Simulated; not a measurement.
# Si4Tb2, PBE +U: a self-consistent calculation at fixed positions

Program: an electronic-structure code (development build), plane waves with its own PAW datasets. The cell matches entry 1529988 of the Crystallography Open Database, at 0.983 times its volume per atom.

## Input

Lengths are in Å, energies in eV and positions fractional. Keys for the starting density, mixing and convergence are left out.

```yaml
crystal:
  lattice:
    - [3.82478068, 0.0, 4.12205373]
    - [-1.91239034, 3.3123575, 0.0]
    - [3.82478068, 0.0, -4.12205373]
  atoms:
    - { symbol: Si, position: [0.41665, 0.6667, 0.91665] }
    - { symbol: Si, position: [0.91665, 0.6667, 0.41665] }
    - { symbol: Si, position: [0.0833, 0.3333, 0.5833] }
    - { symbol: Si, position: [0.5833, 0.3333, 0.0833] }
    - { symbol: Tb, position: [0.0, 0.0, 0.0], spin: 6.0 }
    - { symbol: Tb, position: [0.5, 0.0, 0.5], spin: -6.0 }
kpoints:
  mp_grid: { grid: [4, 5, 4], shift: [0.0, 0.5, 0.0] }
magnetization:
  spin_polarized: true
scf:
  occupations: { method: fermi_dirac }
hamiltonian:
  pseudopotentials: { kind: paw }
  xc: pbe
  hubbard:
    projectors: all-electron-ortho-atomic
    sites: [{ species: Tb, l: f, u: 5.21, j: 0.66 }]
basis:
  ecutwfc: 420
```

## Result

- Free energy: -22432.4817 eV per cell, -3738.7469 eV per atom (its zero depends on the PAW datasets)
- Energy extrapolated to zero smearing: -22432.4217 eV per cell
- Valence electrons: 54
- k-points at the start of the run: 27
- Spin: collinear
- Total spin moment of the cell: about 0.0 μB

Electrons near each atom are the smooth valence density's integral over a sphere (radii in Å: Si 1.40, Tb 1.40). The spheres may overlap, only waves up to 11 Å⁻¹ are summed, and the values aren't ionic charges. The spin moments are the program's own, from other spheres that don't overlap.

| Atom | Electrons | Spin moment, μB |
|---|---|---|
| Si 1 | 3.98 | 0.00 |
| Si 2 | 3.98 | 0.00 |
| Si 3 | 3.98 | 0.00 |
| Si 4 | 3.98 | 0.00 |
| Tb 5 | 16.87 | 6.03 |
| Tb 6 | 16.87 | -6.03 |

Long-wave Fourier components of the smooth valence density, as its integral over the cell times exp(-iG·r), in electrons:

| h k l | d, Å | Re | Im |
|---|---|---|---|
| 1 0 -1 | 4.122 | 19.9 | 0.00 |
| 0 1 0 | 3.312 | 21.9 | 0.00 |
| 1 0 1 | 3.312 | 21.9 | 0.00 |
| 1 -1 1 | 3.312 | 21.9 | 0.00 |
| 1 1 -1 | 2.582 | 21.4 | 0.00 |
| 1 -1 -1 | 2.582 | 21.4 | 0.00 |
| 0 0 2 | 2.582 | 21.4 | 0.00 |
| 0 1 -2 | 2.582 | 21.4 | 0.00 |
| 2 0 0 | 2.582 | 21.4 | 0.00 |
| 2 -1 0 | 2.582 | 21.4 | 0.00 |
| 2 0 -2 | 2.061 | 16.0 | 0.00 |
| 1 1 1 | 1.912 | 14.0 | 0.00 |
| 1 -2 1 | 1.912 | 14.0 | 0.00 |
| 2 -1 2 | 1.912 | 14.0 | 0.00 |

This state isn't known to be the ground state. An open f shell has many self-consistent states, and a run often ends in a higher one.
